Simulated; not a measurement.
# Tb2O4, PBE +U: a self-consistent calculation at fixed positions

Program: an electronic-structure code (development build), plane waves with its own PAW datasets. The cell is a known structure type with other elements put in, at an estimated volume. It was generated, and needn't be a real material.

## Input

Lengths are in Å, energies in eV and positions fractional. Keys for the starting density, mixing and convergence are left out.

```yaml
crystal:
  lattice:
    - [2.56957431, 2.56957431, 0.0]
    - [-2.56957431, 2.56957431, 0.0]
    - [0.0, 0.0, 5.13914863]
  atoms:
    - { symbol: Tb, position: [0.0, 0.0, 0.0], spin: 7.0 }
    - { symbol: Tb, position: [0.5, 0.5, 0.5], spin: -7.0 }
    - { symbol: O, position: [0.5, 0.0, 0.25] }
    - { symbol: O, position: [0.0, 0.5, 0.75] }
    - { symbol: O, position: [0.5, 0.0, 0.75] }
    - { symbol: O, position: [0.0, 0.5, 0.25] }
kpoints:
  mp_grid: { grid: [5, 5, 4], shift: [0.0, 0.0, 0.5] }
magnetization:
  spin_polarized: true
scf:
  occupations: { method: gaussian, width: 0.0187 }
hamiltonian:
  pseudopotentials: { kind: paw }
  xc: pbe
  hubbard:
    projectors: all-electron-ortho-atomic
    sites: [{ species: Tb, l: f, u_eff: 4.57 }]
basis:
  ecutwfc: 420
```

## Result

- Free energy: -22162.2904 eV per cell, -3693.7151 eV per atom (its zero depends on the PAW datasets)
- Energy extrapolated to zero smearing: -22162.2904 eV per cell
- Valence electrons: 62
- k-points at the start of the run: 12
- Spin: collinear
- Total spin moment of the cell: about 0.0 μB

Electrons near each atom are the smooth valence density's integral over a sphere (radii in Å: Tb 1.40, O 0.95). The spheres may overlap, only waves up to 11 Å⁻¹ are summed, and the values aren't ionic charges. The spin moments are the program's own, from other spheres that don't overlap.

| Atom | Electrons | Spin moment, μB |
|---|---|---|
| Tb 1 | 17.03 | 6.41 |
| Tb 2 | 17.03 | -6.41 |
| O 3 | 5.78 | 0.00 |
| O 4 | 5.78 | 0.00 |
| O 5 | 5.78 | 0.00 |
| O 6 | 5.78 | 0.00 |

Long-wave Fourier components of the smooth valence density, as its integral over the cell times exp(-iG·r), in electrons:

| h k l | d, Å | Re | Im |
|---|---|---|---|
| 0 1 1 | 2.967 | 22.6 | 0.00 |
| 0 1 -1 | 2.967 | 22.6 | 0.00 |
| 1 0 1 | 2.967 | 22.6 | 0.00 |
| 1 0 -1 | 2.967 | 22.6 | 0.00 |
| 0 0 2 | 2.570 | 3.61 | 0.00 |
| 1 1 0 | 2.570 | 3.62 | 0.00 |
| 1 -1 0 | 2.570 | 3.62 | 0.00 |
| 1 1 2 | 1.817 | 23.4 | 0.00 |
| 1 1 -2 | 1.817 | 23.4 | 0.00 |
| 1 -1 2 | 1.817 | 23.4 | 0.00 |
| 1 -1 -2 | 1.817 | 23.4 | 0.00 |
| 2 0 0 | 1.817 | 23.4 | 0.00 |
| 0 2 0 | 1.817 | 23.4 | 0.00 |
| 0 1 3 | 1.550 | 9.55 | 0.00 |

This state isn't known to be the ground state. An open f shell has many self-consistent states, and a run often ends in a higher one.
